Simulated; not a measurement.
# C2Cl6F6Si2, a composed functional: a self-consistent calculation at fixed positions

Program: an electronic-structure code (development build), plane waves with its own PAW datasets. The cell is a slab in vacuum. It was generated, and needn't be a real material.

## Input

Lengths are in Å, energies in eV and positions fractional. Keys for the starting density, mixing and convergence are left out.

```yaml
crystal:
  lattice:
    - [7.691917, 0.0, 0.0]
    - [-1.725301, 9.967564, 0.0]
    - [0.0, 0.0, 21.30792883]
  atoms:
    - { symbol: C, position: [0.624271, 0.138022, 0.5172189] }
    - { symbol: C, position: [0.343634, 0.531025, 0.46176308] }
    - { symbol: Cl, position: [0.676318, 0.882672, 0.42582019] }
    - { symbol: Cl, position: [0.918307, 0.584197, 0.45613192] }
    - { symbol: Cl, position: [0.262437, 0.779872, 0.54387195] }
    - { symbol: Cl, position: [0.01818, 0.087571, 0.51462192] }
    - { symbol: F, position: [0.58597, 0.063667, 0.56646085] }
    - { symbol: F, position: [0.36559, 0.601072, 0.39891254] }
    - { symbol: Cl, position: [0.768364, 0.784199, 0.60108746] }
    - { symbol: Cl, position: [0.10641, 0.471867, 0.59125671] }
    - { symbol: Si, position: [0.782789, 0.068567, 0.4530985] }
    - { symbol: Si, position: [0.165482, 0.592812, 0.51165738] }
    - { symbol: F, position: [0.460679, 0.146561, 0.48472032] }
    - { symbol: F, position: [0.27221, 0.394119, 0.43475561] }
    - { symbol: F, position: [0.4971, 0.532335, 0.49416029] }
    - { symbol: F, position: [0.672928, 0.272791, 0.52913899] }
kpoints:
  mp_grid: { grid: [3, 2, 1], shift: [0.0, 0.0, 0.0] }
magnetization:
  spin_polarized: false
scf:
  occupations: { method: fermi_dirac, width: 0.0125 }
  lower_state_search: "off"
hamiltonian:
  pseudopotentials: { kind: paw }
  xc: { exchange: b88, correlation: none }
efield:
  axis: 3
  dipole_correction: true
  amplitude: 0.068
basis:
  ecutwfc: 420
```

## Result

- Free energy: -12940.0886 eV per cell, -808.7555 eV per atom (its zero depends on the PAW datasets)
- Energy extrapolated to zero smearing: -12940.0763 eV per cell
- Valence electrons: 100
- k-points at the start of the run: 4
- Spin: not polarised

Electrons near each atom are the smooth valence density's integral over a sphere (radii in Å: C 1.06, Cl 1.28, F 0.96, Si 1.40). The spheres may overlap, only waves up to 11 Å⁻¹ are summed, and the values aren't ionic charges.

| Atom | Electrons |
|---|---|
| C 1 | 5.24 |
| C 2 | 4.53 |
| Cl 3 | 6.23 |
| Cl 4 | 6.15 |
| Cl 5 | 6.26 |
| Cl 6 | 6.10 |
| F 7 | 6.86 |
| F 8 | 6.67 |
| Cl 9 | 5.92 |
| Cl 10 | 6.21 |
| Si 11 | 3.54 |
| Si 12 | 3.99 |
| F 13 | 6.75 |
| F 14 | 6.67 |
| F 15 | 6.77 |
| F 16 | 6.80 |

Long-wave Fourier components of the smooth valence density, as the integral over the cell of the density times exp(-iG·r), in electrons:

| h k l | d, Å | Re | Im |
|---|---|---|---|
| 0 0 1 | 21.308 | -92.0 | 0.35 |
| 0 0 2 | 10.654 | 70.8 | -0.13 |
| 0 1 0 | 9.968 | -8.30 | 0.84 |
| 0 1 1 | 9.029 | 7.56 | 6.54 |
| 0 1 -1 | 9.029 | 6.24 | -4.03 |
| 1 0 0 | 7.579 | -15.6 | -0.08 |
| 0 1 2 | 7.279 | -4.84 | -16.0 |
| 0 1 -2 | 7.279 | -1.82 | 3.16 |
| 1 0 1 | 7.141 | 10.1 | 4.46 |
| 1 0 -1 | 7.141 | 19.8 | -4.28 |
| 0 0 3 | 7.103 | -43.7 | -0.69 |
| 1 -1 0 | 6.600 | -7.69 | 17.9 |
| 1 -1 1 | 6.304 | 13.1 | -20.6 |
| 1 -1 -1 | 6.304 | 2.53 | -8.48 |

This state isn't known to be the ground state.
